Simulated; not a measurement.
# LuBi2O4Br, PBE: a self-consistent calculation at fixed positions

Program: an electronic-structure code (development build), plane waves with its own PAW datasets. The cell is strained, with displaced atoms. It was generated, and needn't be a real material.

## Input

Lengths are in Å, energies in eV and positions fractional. Keys for the starting density, mixing and convergence are left out.

```yaml
crystal:
  lattice:
    - [3.746355, 0.012888, 0.005332]
    - [0.012888, 3.725113, -0.022778]
    - [0.012661, -0.054086, 9.217406]
  atoms:
    - { symbol: Lu, position: [0.025467, 0.986738, 0.010273] }
    - { symbol: Bi, position: [0.502961, 0.483061, 0.736684] }
    - { symbol: Bi, position: [0.506903, 0.460364, 0.269632] }
    - { symbol: O, position: [0.499705, 0.974705, 0.85099] }
    - { symbol: O, position: [0.989353, 0.494271, 0.858217] }
    - { symbol: O, position: [0.519922, 0.015995, 0.155597] }
    - { symbol: O, position: [0.018886, 0.496694, 0.131776] }
    - { symbol: Br, position: [0.988115, 0.031692, 0.497476] }
kpoints:
  mp_grid: { grid: [5, 5, 2], shift: [0.5, 0.5, 0.5] }
magnetization:
  spin_polarized: false
scf:
  occupations: { method: fermi_dirac, width: 0.0704 }
  lower_state_search: "off"
hamiltonian:
  pseudopotentials: { kind: paw }
  xc: pbe
basis:
  ecutwfc: 420
```

## Result

- Free energy: -44582.9868 eV per cell, -5572.8734 eV per atom (its zero depends on the PAW datasets)
- Energy extrapolated to zero smearing: -44582.9868 eV per cell
- Valence electrons: 86
- k-points at the start of the run: 25
- Spin: not polarised

Electrons near each atom are the smooth valence density's integral over a sphere (radii in Å: Lu 1.40, Bi 1.40, O 0.95, Br 1.40). The spheres may overlap, only waves up to 11 Å⁻¹ are summed, and the values aren't ionic charges.

| Atom | Electrons |
|---|---|
| Lu 1 | 23.15 |
| Bi 2 | 12.93 |
| Bi 3 | 12.95 |
| O 4 | 5.77 |
| O 5 | 5.75 |
| O 6 | 5.83 |
| O 7 | 5.77 |
| Br 8 | 6.10 |

Long-wave Fourier components of the smooth valence density, as its integral over the cell times exp(-iG·r), in electrons:

| h k l | d, Å | Re | Im |
|---|---|---|---|
| 0 0 1 | 9.217 | 28.8 | -1.44 |
| 0 0 2 | 4.608 | -1.09 | -1.59 |
| 1 0 0 | 3.746 | 3.97 | -1.82 |
| 0 1 0 | 3.725 | 4.30 | -2.50 |
| 1 0 1 | 3.474 | 17.3 | -4.13 |
| 0 1 -1 | 3.468 | 18.1 | 4.48 |
| 1 0 -1 | 3.467 | 17.6 | -2.16 |
| 0 1 1 | 3.439 | 14.0 | 0.74 |
| 0 0 3 | 3.072 | 2.50 | -4.01 |
| 0 1 -2 | 2.914 | 32.9 | 5.84 |
| 1 0 2 | 2.911 | 35.1 | -5.99 |
| 1 0 -2 | 2.903 | 36.5 | -0.31 |
| 0 1 2 | 2.880 | 31.5 | 0.99 |
| 1 1 0 | 2.651 | 15.1 | 0.72 |

This state isn't known to be the ground state.
